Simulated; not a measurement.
# Dy, r2SCAN: a self-consistent calculation at fixed positions

Program: an electronic-structure code (development build), plane waves with its own PAW datasets. The cell is a known structure type with other elements put in, then strained and with its atoms displaced. It was generated, and needn't be a real material.

## Input

Lengths are in Å, energies in eV and positions fractional. Keys for the starting density, mixing and convergence are left out.

```yaml
crystal:
  lattice:
    - [-1.3e-05, 2.303944, 2.303966]
    - [2.303931, -1.6e-05, 2.303969]
    - [2.30404, 2.304056, -0.000125]
  atoms:
    - { symbol: Dy, position: [0.045532, 0.930468, 0.963683] }
kpoints:
  mp_grid: { grid: [7, 7, 7], shift: [0.0, 0.0, 0.0] }
magnetization:
  spin_polarized: false
scf:
  occupations: { method: tetrahedron }
  lower_state_search: standard
hamiltonian:
  pseudopotentials: { kind: paw }
  xc: r2scan
basis:
  ecutwfc: 500
```

## Result

- Free energy: -10613.0120 eV per cell, -10613.0120 eV per atom (its zero depends on the PAW datasets)
- Valence electrons: 20
- k-points at the start of the run: 172
- Spin: not polarised

Electrons near each atom are the smooth valence density's integral over a sphere (radii in Å: Dy 1.40). The spheres may overlap, only waves up to 11 Å⁻¹ are summed, and the values aren't ionic charges.

| Atom | Electrons |
|---|---|
| Dy 1 | 18.09 |

Long-wave Fourier components of the smooth valence density, as its integral over the cell times exp(-iG·r), in electrons:

| h k l | d, Å | Re | Im |
|---|---|---|---|
| 0 0 1 | 2.661 | 11.2 | 2.59 |
| 0 1 0 | 2.660 | 10.4 | 4.85 |
| 1 0 0 | 2.660 | 11.0 | -3.24 |
| 1 1 1 | 2.660 | 10.7 | 4.25 |
| 1 1 0 | 2.304 | 9.97 | 1.51 |
| 1 0 1 | 2.304 | 10.1 | -0.58 |
| 0 1 1 | 2.304 | 7.93 | 6.22 |
| 0 1 -1 | 1.629 | 6.24 | 1.32 |
| 1 0 -1 | 1.629 | 5.55 | -3.14 |
| 1 1 2 | 1.629 | 5.25 | 3.65 |
| 2 1 1 | 1.629 | 6.37 | 0.59 |
| 1 -1 0 | 1.629 | 4.78 | -4.22 |
| 1 2 1 | 1.629 | 4.38 | 4.66 |
| 1 1 -1 | 1.389 | 4.60 | -0.36 |

This state isn't known to be the ground state.
